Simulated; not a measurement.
# BrSc, PBEsol: a self-consistent calculation at fixed positions

Program: an electronic-structure code (development build), plane waves with its own PAW datasets. The cell is a known structure type with other elements put in, at an estimated volume. It was generated, and needn't be a real material.

## Input

Lengths are in Å, energies in eV and positions fractional. Keys for the starting density, mixing and convergence are left out.

```yaml
crystal:
  lattice:
    - [0.0, 2.893924, 2.893924]
    - [2.893924, 0.0, 2.893924]
    - [2.893924, 2.893924, 0.0]
  atoms:
    - { symbol: Br, position: [0.5, 0.5, 0.5] }
    - { symbol: Sc, position: [0.0, 0.0, 0.0] }
kpoints:
  mp_grid: { grid: [5, 5, 5], shift: [0.0, 0.0, 0.0] }
magnetization:
  spin_polarized: false
scf:
  occupations: { method: gaussian, width: 0.0356 }
  lower_state_search: "off"
hamiltonian:
  pseudopotentials: { kind: paw }
  xc: pbesol
basis:
  ecutwfc: 420
```

## Result

- Free energy: -4849.0219 eV per cell, -2424.5109 eV per atom (its zero depends on the PAW datasets)
- Energy extrapolated to zero smearing: -4849.0213 eV per cell
- Valence electrons: 18
- k-points at the start of the run: 10
- Spin: not polarised

Electrons near each atom are the smooth valence density's integral over a sphere (radii in Å: Br 1.40, Sc 1.40). The spheres may overlap, only waves up to 11 Å⁻¹ are summed, and the values aren't ionic charges.

| Atom | Electrons |
|---|---|
| Br 1 | 6.15 |
| Sc 2 | 9.48 |

Long-wave Fourier components of the smooth valence density, as its integral over the cell times exp(-iG·r), in electrons:

| h k l | d, Å | Re | Im |
|---|---|---|---|
| 0 0 1 | 3.342 | 3.54 | 0.00 |
| 0 1 0 | 3.342 | 3.54 | 0.00 |
| 1 0 0 | 3.342 | 3.54 | 0.00 |
| 1 1 1 | 3.342 | 3.54 | 0.00 |
| 0 1 1 | 2.894 | 8.72 | 0.00 |
| 1 0 1 | 2.894 | 8.72 | 0.00 |
| 1 1 0 | 2.894 | 8.72 | 0.00 |
| 0 1 -1 | 2.046 | 5.17 | 0.00 |
| 1 0 -1 | 2.046 | 5.17 | 0.00 |
| 1 1 2 | 2.046 | 5.17 | 0.00 |
| 1 2 1 | 2.046 | 5.17 | 0.00 |
| 1 -1 0 | 2.046 | 5.17 | 0.00 |
| 2 1 1 | 2.046 | 5.17 | 0.00 |
| 0 1 2 | 1.745 | 3.10 | 0.00 |

This state isn't known to be the ground state.
